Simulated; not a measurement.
# P3Ag3Ca3, a composed functional: a self-consistent calculation at fixed positions

Program: an electronic-structure code (development build), plane waves with its own PAW datasets. The cell is strained, with displaced atoms. It was generated, and needn't be a real material.

## Input

Lengths are in Å, energies in eV and positions fractional. Keys for the starting density, mixing and convergence are left out.

```yaml
crystal:
  lattice:
    - [6.981451, -0.025799, -0.112792]
    - [-3.513068, 6.121578, -0.123813]
    - [-0.066827, -0.123287, 3.994282]
  atoms:
    - { symbol: P, position: [0.340117, 0.685524, 0.021712] }
    - { symbol: P, position: [0.674089, 0.344496, 0.011505] }
    - { symbol: Ag, position: [0.261638, 0.009969, 0.023222] }
    - { symbol: Ag, position: [0.742733, 0.749266, 0.031657] }
    - { symbol: Ag, position: [0.005781, 0.234682, 0.997424] }
    - { symbol: Ca, position: [0.572401, 0.990954, 0.489259] }
    - { symbol: Ca, position: [0.415473, 0.430267, 0.532443] }
    - { symbol: Ca, position: [0.00817, 0.600378, 0.517048] }
    - { symbol: P, position: [0.014274, 0.00087, 0.532599] }
kpoints:
  mp_grid: { grid: [2, 2, 3], shift: [0, 0, 0] }
magnetization:
  spin_polarized: false
scf:
  occupations: { method: fermi_dirac }
hamiltonian:
  pseudopotentials: { kind: paw }
  xc: { exchange: pbesol, correlation: pbesol, exx: { coeff: 0.44 } }
basis:
  ecutwfc: 420
```

## Result

The hybrid ran on the mesh above. Its free energy and density were then corrected to a 3×3×5 mesh, by adding the change that a PBEsol run showed between the two meshes.

- Free energy: -30359.1383 eV per cell, -3373.2376 eV per atom (its zero depends on the PAW datasets)
- Valence electrons: 102
- k-points at the start of the run: 8
- Spin: not polarised

Electrons near each atom are the smooth valence density's integral over a sphere (radii in Å: P 1.39, Ag 1.40, Ca 1.40). The spheres may overlap, only waves up to 11 Å⁻¹ are summed, and the values aren't ionic charges.

| Atom | Electrons |
|---|---|
| P 1 | 4.69 |
| P 2 | 4.58 |
| Ag 3 | 18.26 |
| Ag 4 | 18.22 |
| Ag 5 | 18.18 |
| Ca 6 | 8.55 |
| Ca 7 | 8.51 |
| Ca 8 | 8.52 |
| P 9 | 4.68 |

Long-wave Fourier components of the smooth valence density, as the integral over the cell of the density times exp(-iG·r), in electrons:

| h k l | d, Å | Re | Im |
|---|---|---|---|
| 0 1 0 | 6.100 | 12.8 | 1.19 |
| 1 -1 0 | 6.081 | 12.9 | 0.27 |
| 1 0 0 | 6.034 | 8.61 | -1.73 |
| 0 0 1 | 3.987 | 26.9 | -3.23 |
| 1 -2 0 | 3.527 | -14.0 | -12.8 |
| 1 1 0 | 3.500 | -14.7 | -17.8 |
| 2 -1 0 | 3.489 | -12.3 | 16.4 |
| 0 1 -1 | 3.434 | 11.4 | 1.11 |
| 1 0 -1 | 3.420 | 10.6 | -0.82 |
| 1 -1 1 | 3.336 | 13.3 | -0.41 |
| 1 -1 -1 | 3.333 | 16.3 | 1.34 |
| 0 1 1 | 3.249 | 17.5 | -5.48 |
| 1 0 1 | 3.240 | 13.5 | 1.46 |
| 0 2 0 | 3.050 | -1.94 | -4.20 |

This state isn't known to be the ground state.
